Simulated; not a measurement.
# Yb3Bi6Mg6, a composed functional: a self-consistent calculation at fixed positions

Program: an electronic-structure code (development build), plane waves with its own PAW datasets. The cell is a slab in vacuum. It was generated, and needn't be a real material.

## Input

Lengths are in Å, energies in eV and positions fractional. Keys for the starting density, mixing and convergence are left out.

```yaml
crystal:
  lattice:
    - [4.946936, 0.0, 0.0]
    - [2.574668, -4.186096, 0.0]
    - [0.0, 0.0, 38.66870724]
  atoms:
    - { symbol: Yb, position: [0.973024, 0.001324, 0.37522426] }
    - { symbol: Yb, position: [0.007826, 0.981851, 0.57836036] }
    - { symbol: Yb, position: [0.030768, 0.978713, 0.78018402] }
    - { symbol: Bi, position: [0.670708, 0.672111, 0.21981599] }
    - { symbol: Bi, position: [0.677829, 0.641069, 0.42234889] }
    - { symbol: Bi, position: [0.695372, 0.632048, 0.62569047] }
    - { symbol: Bi, position: [0.289732, 0.37059, 0.32487535] }
    - { symbol: Bi, position: [0.299099, 0.333722, 0.52735996] }
    - { symbol: Bi, position: [0.330322, 0.325608, 0.73414645] }
    - { symbol: Mg, position: [0.683842, 0.626999, 0.30024963] }
    - { symbol: Mg, position: [0.653654, 0.654447, 0.50147294] }
    - { symbol: Mg, position: [0.656528, 0.65688, 0.70585898] }
    - { symbol: Mg, position: [0.345463, 0.321578, 0.24593027] }
    - { symbol: Mg, position: [0.331979, 0.321281, 0.44944229] }
    - { symbol: Mg, position: [0.32344, 0.300205, 0.65469192] }
kpoints:
  mp_grid: { grid: [4, 4, 1], shift: [0.0, 0.0, 0.0] }
magnetization:
  spin_polarized: false
scf:
  occupations: { method: fermi_dirac }
  lower_state_search: "off"
hamiltonian:
  pseudopotentials: { kind: paw }
  xc: { exchange: pbe, correlation: pbe }
efield:
  axis: 3
  dipole_correction: true
basis:
  ecutwfc: 420
```

## Result

- Free energy: -127311.5801 eV per cell, -8487.4387 eV per atom (its zero depends on the PAW datasets)
- Energy extrapolated to zero smearing: -127311.3956 eV per cell
- Valence electrons: 222
- k-points at the start of the run: 10
- Spin: not polarised

Electrons near each atom are the smooth valence density's integral over a sphere (radii in Å: Yb 1.40, Bi 1.40, Mg 1.40). The spheres may overlap, only waves up to 11 Å⁻¹ are summed, and the values aren't ionic charges.

| Atom | Electrons |
|---|---|
| Yb 1 | 21.92 |
| Yb 2 | 21.93 |
| Yb 3 | 21.94 |
| Bi 4 | 12.84 |
| Bi 5 | 12.99 |
| Bi 6 | 12.99 |
| Bi 7 | 13.01 |
| Bi 8 | 12.99 |
| Bi 9 | 12.99 |
| Mg 10 | 8.82 |
| Mg 11 | 8.79 |
| Mg 12 | 8.79 |
| Mg 13 | 8.80 |
| Mg 14 | 8.79 |
| Mg 15 | 8.79 |

Long-wave Fourier components of the smooth valence density, as its integral over the cell times exp(-iG·r), in electrons:

| h k l | d, Å | Re | Im |
|---|---|---|---|
| 0 0 1 | 38.669 | -108 | 6.30 |
| 0 0 2 | 19.334 | -35.6 | 5.33 |
| 0 0 3 | 12.890 | 17.1 | -6.15 |
| 0 0 4 | 9.667 | 17.1 | -14.9 |
| 0 0 5 | 7.734 | 29.3 | 22.5 |
| 0 0 6 | 6.445 | -31.1 | -6.26 |
| 0 0 7 | 5.524 | -19.7 | -4.13 |
| 0 0 8 | 4.834 | 10.5 | 0.08 |
| 1 1 0 | 4.304 | -0.24 | -2.19 |
| 0 0 9 | 4.296 | 18.9 | 4.11 |
| 1 1 1 | 4.277 | 0.58 | 17.2 |
| 1 1 -1 | 4.277 | 3.57 | -17.5 |
| 1 0 0 | 4.214 | 8.38 | -2.46 |
| 1 1 2 | 4.201 | -4.32 | 14.4 |

This state isn't known to be the ground state.
